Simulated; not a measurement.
# Li2Br4Sm2, PBE +U: a self-consistent calculation at fixed positions

Program: an electronic-structure code (development build), plane waves with its own PAW datasets. The cell is a known structure type with other elements put in, at an estimated volume. It was generated, and needn't be a real material.

## Input

Lengths are in Å, energies in eV and positions fractional. Keys for the starting density, mixing and convergence are left out.

```yaml
crystal:
  lattice:
    - [0.0, 4.18930317, 0.0]
    - [7.2573636, -2.09465159, 0.0]
    - [0.0, 0.0, -7.34760115]
  atoms:
    - { symbol: Li, position: [0.1029, 0.2058, 0.25], spin: 0.0 }
    - { symbol: Li, position: [0.8971, 0.7942, 0.75], spin: 0.0 }
    - { symbol: Br, position: [0.0, 0.0, 0.0], spin: 0.0 }
    - { symbol: Br, position: [0.0, 0.0, 0.5], spin: 0.0 }
    - { symbol: Br, position: [0.3038, 0.6076, 0.75], spin: 0.0 }
    - { symbol: Br, position: [0.6962, 0.3924, 0.25], spin: 0.0 }
    - { symbol: Sm, position: [0.6271, 0.2542, 0.75], spin: 5.0 }
    - { symbol: Sm, position: [0.3729, 0.7458, 0.25], spin: 5.0 }
kpoints:
  mp_grid: { grid: [5, 3, 3], shift: [0.0, 0.0, 0.5] }
magnetization:
  spin_polarized: true
scf:
  occupations: { method: fermi_dirac }
hamiltonian:
  pseudopotentials: { kind: paw }
  xc: pbe
  hubbard:
    projectors: all-electron-ortho-atomic
    sites: [{ species: Sm, l: f, u_eff: 4.38 }]
basis:
  ecutwfc: 420
```

## Result

- Free energy: -28040.8326 eV per cell, -3505.1041 eV per atom (its zero depends on the PAW datasets)
- Energy extrapolated to zero smearing: -28040.7688 eV per cell
- Valence electrons: 66
- k-points at the start of the run: 16
- Spin: collinear
- Total spin moment of the cell: about 13.5 μB

Electrons near each atom are the smooth valence density's integral over a sphere (radii in Å: Li 1.40, Br 1.40, Sm 1.40). The spheres may overlap, only waves up to 11 Å⁻¹ are summed, and the values aren't ionic charges. The spin moments are the program's own, from other spheres that don't overlap.

| Atom | Electrons | Spin moment, μB |
|---|---|---|
| Li 1 | 2.99 | 0.01 |
| Li 2 | 2.99 | 0.01 |
| Br 3 | 6.15 | 0.00 |
| Br 4 | 6.15 | 0.00 |
| Br 5 | 6.10 | 0.00 |
| Br 6 | 6.10 | 0.00 |
| Sm 7 | 13.78 | 6.16 |
| Sm 8 | 13.78 | 6.16 |

Long-wave Fourier components of the smooth valence density, as its integral over the cell times exp(-iG·r), in electrons:

| h k l | d, Å | Re | Im |
|---|---|---|---|
| 0 1 0 | 7.257 | 3.32 | 0.00 |
| 0 1 1 | 5.163 | 14.0 | 0.00 |
| 0 1 -1 | 5.163 | -14.0 | 0.00 |
| 1 0 0 | 4.025 | -6.16 | 0.00 |
| 1 -1 0 | 4.025 | -6.16 | 0.00 |
| 0 0 2 | 3.674 | -25.0 | 0.00 |
| 0 2 0 | 3.629 | -14.8 | 0.00 |
| 1 0 1 | 3.530 | -9.76 | 0.00 |
| 1 0 -1 | 3.530 | 9.76 | 0.00 |
| 1 -1 1 | 3.530 | 9.76 | 0.00 |
| 1 -1 -1 | 3.530 | -9.76 | 0.00 |
| 0 1 2 | 3.278 | 11.3 | 0.00 |
| 0 1 -2 | 3.278 | 11.3 | 0.00 |
| 0 2 1 | 3.253 | 3.40 | 0.00 |

This state isn't known to be the ground state. An open f shell has many self-consistent states, and a run often ends in a higher one.
